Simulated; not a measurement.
# O6Ga2In2, revPBE: a self-consistent calculation at fixed positions

Program: an electronic-structure code (development build), plane waves with its own PAW datasets. The cell matches entry 4031807 of the Crystallography Open Database, at 0.990 times its volume per atom.

## Input

Lengths are in Å, energies in eV and positions fractional. Keys for the starting density, mixing and convergence are left out.

```yaml
crystal:
  lattice:
    - [1.649603, 2.857192, 0.0]
    - [-1.649603, 2.857192, 0.0]
    - [0.0, 0.0, 11.999739]
  atoms:
    - { symbol: O, position: [0.3333, 0.3334, 0.0861] }
    - { symbol: O, position: [0.6666, 0.6667, 0.5861] }
    - { symbol: O, position: [0.3333, 0.3334, 0.4139] }
    - { symbol: O, position: [0.6667, 0.6667, 0.9139] }
    - { symbol: O, position: [0.0, 0.0, 0.25] }
    - { symbol: O, position: [0.0, 0.0, 0.75] }
    - { symbol: Ga, position: [0.3333, 0.3334, 0.25] }
    - { symbol: Ga, position: [0.6666, 0.6667, 0.75] }
    - { symbol: In, position: [0.0, 0.0, 0.0] }
    - { symbol: In, position: [0.0, 0.0, 0.5] }
kpoints:
  mp_grid: { grid: [6, 6, 2], shift: [0.0, 0.0, 0.0] }
magnetization:
  spin_polarized: false
scf:
  occupations: { method: fermi_dirac, width: 0.0121 }
  lower_state_search: "off"
hamiltonian:
  pseudopotentials: { kind: paw }
  xc: revpbe
basis:
  ecutwfc: 420
```

## Result

- Free energy: -22195.3464 eV per cell, -2219.5346 eV per atom (its zero depends on the PAW datasets)
- Energy extrapolated to zero smearing: -22195.3464 eV per cell
- Valence electrons: 88
- k-points at the start of the run: 40
- Spin: not polarised

Electrons near each atom are the smooth valence density's integral over a sphere (radii in Å: O 0.95, Ga 1.40, In 1.40). The spheres may overlap, only waves up to 11 Å⁻¹ are summed, and the values aren't ionic charges.

| Atom | Electrons |
|---|---|
| O 1 | 5.76 |
| O 2 | 5.76 |
| O 3 | 5.76 |
| O 4 | 5.76 |
| O 5 | 5.79 |
| O 6 | 5.79 |
| Ga 7 | 13.02 |
| Ga 8 | 13.02 |
| In 9 | 11.70 |
| In 10 | 11.70 |

Long-wave Fourier components of the smooth valence density, as its integral over the cell times exp(-iG·r), in electrons:

| h k l | d, Å | Re | Im |
|---|---|---|---|
| 0 0 2 | 6.000 | -1.70 | 0.00 |
| 0 0 4 | 3.000 | 31.8 | 0.00 |
| 0 1 0 | 2.857 | 5.78 | 0.01 |
| 1 0 0 | 2.857 | 5.79 | 0.00 |
| 1 1 0 | 2.857 | 5.79 | 0.00 |
| 0 1 1 | 2.780 | -22.7 | 0.01 |
| 0 1 -1 | 2.780 | 22.7 | -0.01 |
| 1 0 1 | 2.780 | -22.7 | 0.00 |
| 1 0 -1 | 2.780 | 22.7 | 0.01 |
| 1 1 1 | 2.780 | 22.7 | 0.00 |
| 1 1 -1 | 2.780 | -22.7 | 0.00 |
| 0 1 2 | 2.580 | 9.44 | 0.00 |
| 0 1 -2 | 2.580 | 9.44 | 0.00 |
| 1 0 2 | 2.580 | 9.44 | 0.00 |

This state isn't known to be the ground state.
